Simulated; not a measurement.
# AgAsSe2, PBE: a self-consistent calculation at fixed positions

Program: an electronic-structure code (development build), plane waves with its own PAW datasets. The cell matches entry 1509200 of the Crystallography Open Database, at 1.013 times its volume per atom.

## Input

Lengths are in Å, energies in eV and positions fractional. Keys for the starting density, mixing and convergence are left out.

```yaml
crystal:
  lattice:
    - [3.931316, 0.0, 0.0]
    - [-1.965658, 3.40462, 0.0]
    - [-1.965658, 1.13487, 6.820306]
  atoms:
    - { symbol: Ag, position: [0.5, 0.5, 0.5] }
    - { symbol: As, position: [0.0, 0.0, 0.0] }
    - { symbol: Se, position: [0.26, 0.74, 0.78] }
    - { symbol: Se, position: [0.74, 0.26, 0.22] }
kpoints:
  mp_grid: { grid: [5, 5, 3], shift: [0.5, 0.5, 0.5] }
magnetization:
  spin_polarized: false
scf:
  occupations: { method: fermi_dirac }
  lower_state_search: "off"
hamiltonian:
  pseudopotentials: { kind: paw }
  xc: pbe
basis:
  ecutwfc: 420
```

## Result

- Free energy: -23385.0908 eV per cell, -5846.2727 eV per atom (its zero depends on the PAW datasets)
- Energy extrapolated to zero smearing: -23385.0870 eV per cell
- Valence electrons: 66
- k-points at the start of the run: 24
- Spin: not polarised

Electrons near each atom are the smooth valence density's integral over a sphere (radii in Å: Ag 1.40, As 1.40, Se 1.40). The spheres may overlap, only waves up to 11 Å⁻¹ are summed, and the values aren't ionic charges.

| Atom | Electrons |
|---|---|
| Ag 1 | 17.81 |
| As 2 | 13.76 |
| Se 3 | 14.92 |
| Se 4 | 14.92 |

Long-wave Fourier components of the smooth valence density, as its integral over the cell times exp(-iG·r), in electrons:

| h k l | d, Å | Re | Im |
|---|---|---|---|
| 0 0 1 | 6.820 | 1.71 | 0.00 |
| 0 0 2 | 3.410 | 2.65 | 0.00 |
| 1 0 0 | 3.358 | -4.43 | 0.00 |
| 1 -1 -1 | 3.358 | -4.44 | 0.00 |
| 0 1 0 | 3.358 | -4.43 | 0.00 |
| 1 -1 0 | 3.230 | 1.13 | 0.00 |
| 1 0 -1 | 3.230 | 1.14 | 0.00 |
| 0 1 1 | 3.230 | 1.14 | 0.00 |
| 1 0 1 | 2.834 | 41.9 | 0.00 |
| 0 1 -1 | 2.834 | 41.9 | 0.00 |
| 1 -1 -2 | 2.834 | 41.9 | 0.00 |
| 1 0 -2 | 2.617 | -8.40 | 0.00 |
| 1 -1 1 | 2.617 | -8.41 | 0.00 |
| 0 1 2 | 2.617 | -8.40 | 0.00 |

This state isn't known to be the ground state.
